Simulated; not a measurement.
# Ni2O2, PBE +U: a self-consistent calculation at fixed positions

Program: an electronic-structure code (development build), plane waves with its own PAW datasets. The cell is a known structure type with other elements put in, at an estimated volume. It was generated, and needn't be a real material.

## Input

Lengths are in Å, energies in eV and positions fractional. Keys for the starting density, mixing and convergence are left out.

```yaml
crystal:
  lattice:
    - [4.17241375, 2.08620687, 2.08620687]
    - [2.08620687, 4.17241375, 2.08620687]
    - [2.08620687, 2.08620687, 4.17241375]
  atoms:
    - { symbol: Ni, position: [0.0, 0.0, 0.0], spin: 2.0 }
    - { symbol: Ni, position: [0.5, 0.5, 0.5], spin: 2.0 }
    - { symbol: O, position: [0.25, 0.25, 0.25] }
    - { symbol: O, position: [0.75, 0.75, 0.75] }
kpoints:
  mp_grid: { grid: [7, 7, 7], shift: [0.0, 0.0, 0.0] }
magnetization:
  spin_polarized: true
scf:
  occupations: { method: fermi_dirac }
hamiltonian:
  pseudopotentials: { kind: paw }
  xc: pbe
  hubbard:
    sites: [{ species: Ni, l: d, u_eff: 4.67 }]
    projectors: all-electron-ortho-atomic
basis:
  ecutwfc: 420
```

## Result

- Free energy: -12810.0092 eV per cell, -3202.5023 eV per atom (its zero depends on the PAW datasets)
- Energy extrapolated to zero smearing: -12810.0092 eV per cell
- Valence electrons: 48
- k-points at the start of the run: 172 (the crystal's symmetry wasn't imposed)
- Spin: collinear
- Total spin moment of the cell: about 0.0 μB

Electrons near each atom are the smooth valence density's integral over a sphere (radii in Å: Ni 1.38, O 0.95). The spheres may overlap, only waves up to 11 Å⁻¹ are summed, and the values aren't ionic charges. The spin moments are the program's own, from other spheres that don't overlap.

| Atom | Electrons | Spin moment, μB |
|---|---|---|
| Ni 1 | 17.66 | 1.62 |
| Ni 2 | 17.66 | -1.62 |
| O 3 | 5.72 | 0.00 |
| O 4 | 5.72 | 0.00 |

Long-wave Fourier components of the smooth valence density, as its integral over the cell times exp(-iG·r), in electrons:

| h k l | d, Å | Re | Im |
|---|---|---|---|
| 0 1 1 | 2.409 | 16.4 | 0.00 |
| 1 0 1 | 2.409 | 16.4 | 0.00 |
| 1 1 0 | 2.409 | 16.4 | 0.00 |
| 2 2 2 | 2.409 | 16.4 | 0.00 |
| 1 1 2 | 2.086 | 28.0 | 0.00 |
| 2 1 1 | 2.086 | 28.0 | 0.00 |
| 1 2 1 | 2.086 | 28.0 | 0.00 |
| 0 1 -1 | 1.475 | 18.9 | 0.00 |
| 1 0 -1 | 1.475 | 18.9 | 0.00 |
| 1 -1 0 | 1.475 | 18.9 | 0.00 |
| 2 3 3 | 1.475 | 18.9 | 0.00 |
| 3 2 3 | 1.475 | 18.9 | 0.00 |
| 3 3 2 | 1.475 | 18.9 | 0.00 |
| 0 0 2 | 1.258 | 9.98 | 0.00 |

This state isn't known to be the ground state.
